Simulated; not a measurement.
# ErC2, PBEsol +U: a self-consistent calculation at fixed positions

Program: an electronic-structure code (development build), plane waves with its own PAW datasets. The cell is a known structure type with other elements put in, then strained and with its atoms displaced. It was generated, and needn't be a real material.

## Input

Lengths are in Å, energies in eV and positions fractional. Keys for the starting density, mixing and convergence are left out.

```yaml
crystal:
  lattice:
    - [0.006995, 3.645745, -0.009457]
    - [3.608814, 0.006995, -0.004305]
    - [1.811537, 1.834351, -3.059047]
  atoms:
    - { symbol: Er, position: [0.995196, 0.990119, 0.996435] }
    - { symbol: C, position: [0.363541, 0.437473, 0.191967] }
    - { symbol: C, position: [0.603773, 0.583003, 0.81166] }
kpoints:
  mp_grid: { grid: [6, 6, 6], shift: [0.5, 0.5, 0.0] }
magnetization:
  spin_polarized: false
scf:
  occupations: { method: fermi_dirac }
hamiltonian:
  pseudopotentials: { kind: paw }
  xc: pbesol
  hubbard:
    projectors: all-electron-ortho-atomic
    sites: [{ species: Er, l: f, u_eff: 2.14 }]
basis:
  ecutwfc: 420
```

## Result

- Free energy: -12464.0878 eV per cell, -4154.6959 eV per atom (its zero depends on the PAW datasets)
- Energy extrapolated to zero smearing: -12464.0417 eV per cell
- Valence electrons: 30
- k-points at the start of the run: 108
- Spin: not polarised

Electrons near each atom are the smooth valence density's integral over a sphere (radii in Å: Er 1.40, C 1.06). The spheres may overlap, only waves up to 11 Å⁻¹ are summed, and the values aren't ionic charges.

| Atom | Electrons |
|---|---|
| Er 1 | 20.11 |
| C 2 | 4.51 |
| C 3 | 4.50 |

Eigenvalues of the Hubbard occupation matrices (for one spin):

- Er 1 4f: 0.04 0.91 0.95 0.96 0.99 0.99 0.99

Long-wave Fourier components of the smooth valence density, as its integral over the cell times exp(-iG·r), in electrons:

| h k l | d, Å | Re | Im |
|---|---|---|---|
| 1 0 1 | 3.137 | 10.4 | 0.37 |
| 1 0 0 | 3.123 | 11.4 | 0.08 |
| 0 1 1 | 3.110 | 11.3 | 1.55 |
| 0 1 0 | 3.103 | 10.4 | 1.22 |
| 0 0 1 | 3.052 | 16.3 | 0.31 |
| 1 1 1 | 2.570 | 17.0 | 1.60 |
| 1 -1 0 | 2.560 | 16.8 | 0.23 |
| 1 1 2 | 1.971 | 10.9 | 1.39 |
| 1 -1 1 | 1.963 | 11.6 | 0.14 |
| 1 1 0 | 1.961 | 10.8 | 0.96 |
| 1 -1 -1 | 1.959 | 10.2 | -0.51 |
| 2 0 1 | 1.823 | 11.0 | 1.13 |
| 0 2 1 | 1.804 | 10.8 | 1.04 |
| 1 0 2 | 1.781 | 8.81 | 0.67 |

This state isn't known to be the ground state.
